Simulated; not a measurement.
# Ba2F2Zn2Sb2, PBE: a self-consistent calculation at fixed positions

Program: an electronic-structure code (development build), plane waves with its own PAW datasets. The cell is strained, with displaced atoms. It was generated, and needn't be a real material.

## Input

Lengths are in Å, energies in eV and positions fractional. Keys for the starting density, mixing and convergence are left out.

```yaml
crystal:
  lattice:
    - [4.302928, 0.057558, -0.104443]
    - [0.057558, 4.434834, 0.014577]
    - [-0.230116, 0.032116, 9.900685]
  atoms:
    - { symbol: Ba, position: [0.752609, 0.743003, 0.3593] }
    - { symbol: Ba, position: [0.218748, 0.242857, 0.644991] }
    - { symbol: F, position: [0.286787, 0.714931, 0.50117] }
    - { symbol: F, position: [0.738547, 0.281183, 0.496466] }
    - { symbol: Zn, position: [0.265652, 0.741661, 0.998903] }
    - { symbol: Zn, position: [0.758976, 0.257258, 0.005169] }
    - { symbol: Sb, position: [0.206943, 0.206957, 0.160365] }
    - { symbol: Sb, position: [0.738823, 0.761695, 0.827037] }
kpoints:
  mp_grid: { grid: [4, 4, 2], shift: [0.5, 0.0, 0.0] }
magnetization:
  spin_polarized: false
scf:
  occupations: { method: fermi_dirac }
  lower_state_search: "off"
hamiltonian:
  pseudopotentials: { kind: paw }
  xc: pbe
basis:
  ecutwfc: 420
```

## Result

- Free energy: -33131.0926 eV per cell, -4141.3866 eV per atom (its zero depends on the PAW datasets)
- Energy extrapolated to zero smearing: -33131.0896 eV per cell
- Valence electrons: 88
- k-points at the start of the run: 16
- Spin: not polarised

Electrons near each atom are the smooth valence density's integral over a sphere (radii in Å: Ba 1.40, F 0.96, Zn 1.40, Sb 1.40). The spheres may overlap, only waves up to 11 Å⁻¹ are summed, and the values aren't ionic charges.

| Atom | Electrons |
|---|---|
| Ba 1 | 7.40 |
| Ba 2 | 7.39 |
| F 3 | 6.72 |
| F 4 | 6.73 |
| Zn 5 | 11.21 |
| Zn 6 | 11.28 |
| Sb 7 | 13.31 |
| Sb 8 | 13.21 |

Long-wave Fourier components of the smooth valence density, as its integral over the cell times exp(-iG·r), in electrons:

| h k l | d, Å | Re | Im |
|---|---|---|---|
| 0 0 1 | 9.892 | 12.5 | 0.33 |
| 0 0 2 | 4.946 | 18.5 | -1.21 |
| 0 1 0 | 4.434 | 0.34 | 0.36 |
| 1 0 0 | 4.298 | 1.09 | 0.66 |
| 0 1 1 | 4.057 | -7.48 | -2.03 |
| 0 1 -1 | 4.035 | 14.7 | 0.76 |
| 1 0 -1 | 4.013 | 12.0 | 1.62 |
| 1 0 1 | 3.875 | -7.94 | -3.25 |
| 1 0 -2 | 3.324 | 20.8 | 2.51 |
| 0 1 2 | 3.314 | -29.4 | -3.34 |
| 0 0 3 | 3.297 | -5.73 | -3.53 |
| 0 1 -2 | 3.289 | 19.6 | 0.84 |
| 1 0 2 | 3.170 | -25.6 | -4.55 |
| 1 1 0 | 3.128 | 4.02 | -7.77 |

This state isn't known to be the ground state.
